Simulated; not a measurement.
# O6Na3YGe2, PBE with spin-orbit coupling: a self-consistent calculation at fixed positions

Program: an electronic-structure code (development build), plane waves with its own PAW datasets. The cell is a crystal's, with a point defect. It was generated, and needn't be a real material.

## Input

Lengths are in Å, energies in eV and positions fractional. Keys for the starting density, mixing and convergence are left out.

```yaml
crystal:
  lattice:
    - [6.341971, 0.044832, 0.087761]
    - [3.13182, -5.517063, 0.002607]
    - [-0.069389, -0.037355, -4.933106]
  atoms:
    - { symbol: O, position: [0.419087, 0.733036, 0.006545] }
    - { symbol: O, position: [0.570501, 0.279219, 0.498317] }
    - { symbol: O, position: [0.857093, 0.726468, 0.489839] }
    - { symbol: O, position: [0.14388, 0.270725, 0.992513] }
    - { symbol: Na, position: [0.500869, 0.655975, 0.438056] }
    - { symbol: Na, position: [0.499273, 0.34426, 0.942157] }
    - { symbol: "Y", position: [0.845111, 0.657117, 0.935475] }
    - { symbol: Na, position: [0.15807, 0.338625, 0.445156] }
    - { symbol: Ge, position: [0.145608, 0.991716, 0.881959] }
    - { symbol: Ge, position: [0.858719, 0.995578, 0.372674] }
    - { symbol: O, position: [0.139716, 0.001186, 0.499729] }
    - { symbol: O, position: [0.857018, 0.001999, 0.004209] }
kpoints:
  mp_grid: { grid: [3, 3, 4], shift: [0.5, 0.5, 0.5] }
magnetization:
  noncollinear: true
  spin_orbit: true
scf:
  occupations: { method: fermi_dirac, width: 0.0287 }
hamiltonian:
  pseudopotentials: { kind: paw_fr }
  xc: pbe
basis:
  ecutwfc: 420
```

## Result

- Free energy: -20307.8896 eV per cell, -1692.3241 eV per atom (its zero depends on the PAW datasets)
- Energy extrapolated to zero smearing: -20307.8865 eV per cell
- Valence electrons: 102
- k-points at the start of the run: 18
- Spin: spinor wavefunctions, with every site's spin moment under 0.01 μB

Electrons near each atom are the smooth valence density's integral over a sphere (radii in Å: O 0.95, Na 1.40, Y 1.40, Ge 1.40). The spheres may overlap, only waves up to 11 Å⁻¹ are summed, and the values aren't ionic charges.

| Atom | Electrons |
|---|---|
| O 1 | 5.68 |
| O 2 | 5.59 |
| O 3 | 5.71 |
| O 4 | 5.68 |
| Na 5 | 8.54 |
| Na 6 | 8.50 |
| Y 7 | 8.92 |
| Na 8 | 8.50 |
| Ge 9 | 14.08 |
| Ge 10 | 14.08 |
| O 11 | 5.72 |
| O 12 | 5.78 |

Long-wave Fourier components of the smooth valence density, as its integral over the cell times exp(-iG·r), in electrons:

| h k l | d, Å | Re | Im |
|---|---|---|---|
| 0 1 0 | 5.539 | 14.4 | 0.95 |
| 1 0 0 | 5.535 | 12.0 | -0.38 |
| 1 1 0 | 5.470 | 11.8 | 0.29 |
| 0 0 1 | 4.931 | 0.31 | -0.77 |
| 1 0 -1 | 3.741 | -8.06 | -6.19 |
| 0 1 1 | 3.710 | 1.90 | -0.74 |
| 1 1 -1 | 3.693 | -5.68 | -5.64 |
| 0 1 -1 | 3.656 | 0.38 | 0.35 |
| 1 1 1 | 3.633 | 8.53 | -6.11 |
| 1 0 1 | 3.626 | 7.46 | -6.16 |
| 1 -1 0 | 3.210 | 34.1 | 0.17 |
| 1 2 0 | 3.172 | 33.4 | 1.62 |
| 2 1 0 | 3.170 | -38.0 | 0.73 |
| 0 2 0 | 2.769 | 0.38 | 3.19 |

This state isn't known to be the ground state.
